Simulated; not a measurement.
# CaSnB2O6, r2SCAN: a self-consistent calculation at fixed positions

Program: an electronic-structure code (development build), plane waves with its own PAW datasets. The cell matches entry 9009324 of the Crystallography Open Database, at 1.009 times its volume per atom.

## Input

Lengths are in Å, energies in eV and positions fractional. Keys for the starting density, mixing and convergence are left out.

```yaml
crystal:
  lattice:
    - [2.436571, 4.220263, 0.0]
    - [-2.436571, 4.220263, 0.0]
    - [-2.436571, 1.406751, 5.376706]
  atoms:
    - { symbol: Ca, position: [0.0, 0.0, 0.0] }
    - { symbol: Sn, position: [0.5, 0.0, 0.5] }
    - { symbol: B, position: [0.2395, 0.521, 0.7185] }
    - { symbol: B, position: [0.7605, 0.479, 0.2815] }
    - { symbol: O, position: [0.508, 0.219, 0.7251] }
    - { symbol: O, position: [0.273, 0.7829, 0.7251] }
    - { symbol: O, position: [0.9441, 0.5479, 0.7251] }
    - { symbol: O, position: [0.492, 0.781, 0.2749] }
    - { symbol: O, position: [0.727, 0.2171, 0.2749] }
    - { symbol: O, position: [0.0559, 0.4521, 0.2749] }
kpoints:
  mp_grid: { grid: [5, 5, 4], shift: [0.0, 0.0, 0.0] }
magnetization:
  spin_polarized: false
scf:
  occupations: { method: gaussian, width: 0.0274 }
  lower_state_search: "off"
hamiltonian:
  pseudopotentials: { kind: paw }
  xc: r2scan
basis:
  ecutwfc: 500
```

## Result

- Free energy: -11595.6274 eV per cell, -1159.5627 eV per atom (its zero depends on the PAW datasets)
- Energy extrapolated to zero smearing: -11595.6274 eV per cell
- Valence electrons: 66
- k-points at the start of the run: 51
- Spin: not polarised

Electrons near each atom are the smooth valence density's integral over a sphere (radii in Å: Ca 1.40, Sn 1.40, B 1.15, O 0.95). The spheres may overlap, only waves up to 11 Å⁻¹ are summed, and the values aren't ionic charges.

| Atom | Electrons |
|---|---|
| Ca 1 | 8.48 |
| Sn 2 | 12.66 |
| B 3 | 5.26 |
| B 4 | 5.26 |
| O 5 | 5.94 |
| O 6 | 5.94 |
| O 7 | 5.94 |
| O 8 | 5.94 |
| O 9 | 5.94 |
| O 10 | 5.94 |

Long-wave Fourier components of the smooth valence density, as its integral over the cell times exp(-iG·r), in electrons:

| h k l | d, Å | Re | Im |
|---|---|---|---|
| 0 0 1 | 5.377 | -9.36 | 0.00 |
| 0 1 1 | 4.083 | -4.81 | 0.00 |
| 1 0 0 | 4.083 | -4.81 | 0.00 |
| 1 1 0 | 4.083 | -4.81 | 0.00 |
| 0 1 0 | 3.739 | 7.28 | 0.00 |
| 1 0 -1 | 3.739 | 7.28 | 0.00 |
| 1 1 1 | 3.739 | 7.28 | 0.00 |
| 0 1 2 | 2.916 | 20.9 | 0.00 |
| 1 0 1 | 2.916 | 20.9 | 0.00 |
| 1 1 -1 | 2.916 | 20.9 | 0.00 |
| 0 0 2 | 2.688 | -13.5 | 0.00 |
| 0 1 -1 | 2.563 | 1.49 | 0.00 |
| 1 0 -2 | 2.563 | 1.49 | 0.00 |
| 1 1 2 | 2.563 | 1.49 | 0.00 |

This state isn't known to be the ground state.
